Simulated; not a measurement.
# Cd3Er, a composed functional: a self-consistent calculation at fixed positions

Program: an electronic-structure code (development build), plane waves with its own PAW datasets. The cell is a known structure type with other elements put in, at an estimated volume. It was generated, and needn't be a real material.

## Input

Lengths are in Å, energies in eV and positions fractional. Keys for the starting density, mixing and convergence are left out.

```yaml
crystal:
  lattice:
    - [4.51240453, 0.0, 0.0]
    - [0.0, 4.51240453, 0.0]
    - [0.0, 0.0, 4.51240453]
  atoms:
    - { symbol: Cd, position: [0.0, 0.5, 0.5] }
    - { symbol: Cd, position: [0.5, 0.0, 0.5] }
    - { symbol: Cd, position: [0.5, 0.5, 0.0] }
    - { symbol: Er, position: [0.0, 0.0, 0.0] }
kpoints:
  mp_grid: { grid: [4, 4, 4], shift: [0.0, 0.0, 0.0] }
magnetization:
  spin_polarized: false
scf:
  occupations: { method: methfessel_paxton, width: 0.0108 }
  lower_state_search: "off"
hamiltonian:
  pseudopotentials: { kind: paw }
  xc: { exchange: { b88: 0.56, slater: 0.44 }, correlation: pbesol }
basis:
  ecutwfc: 420
```

## Result

- Free energy: -36554.8395 eV per cell, -9138.7099 eV per atom (its zero depends on the PAW datasets)
- Energy extrapolated to zero smearing: -36554.8394 eV per cell
- Valence electrons: 82
- k-points at the start of the run: 10
- Spin: not polarised

Electrons near each atom are the smooth valence density's integral over a sphere (radii in Å: Cd 1.40, Er 1.40). The spheres may overlap, only waves up to 11 Å⁻¹ are summed, and the values aren't ionic charges.

| Atom | Electrons |
|---|---|
| Cd 1 | 18.78 |
| Cd 2 | 18.78 |
| Cd 3 | 18.78 |
| Er 4 | 20.03 |

Long-wave Fourier components of the smooth valence density, as the integral over the cell of the density times exp(-iG·r), in electrons:

| h k l | d, Å | Re | Im |
|---|---|---|---|
| 0 0 1 | 4.512 | 1.31 | 0.00 |
| 0 1 0 | 4.512 | 1.31 | 0.00 |
| 1 0 0 | 4.512 | 1.31 | 0.00 |
| 0 1 1 | 3.191 | 1.09 | 0.00 |
| 0 1 -1 | 3.191 | 1.09 | 0.00 |
| 1 0 1 | 3.191 | 1.09 | 0.00 |
| 1 0 -1 | 3.191 | 1.09 | 0.00 |
| 1 1 0 | 3.191 | 1.09 | 0.00 |
| 1 -1 0 | 3.191 | 1.09 | 0.00 |
| 1 1 1 | 2.605 | 49.3 | 0.00 |
| 1 1 -1 | 2.605 | 49.3 | 0.00 |
| 1 -1 1 | 2.605 | 49.3 | 0.00 |
| 1 -1 -1 | 2.605 | 49.3 | 0.00 |
| 0 0 2 | 2.256 | 43.4 | 0.00 |

This state isn't known to be the ground state. Spin polarisation was switched off, and a magnetic state may lie much lower.
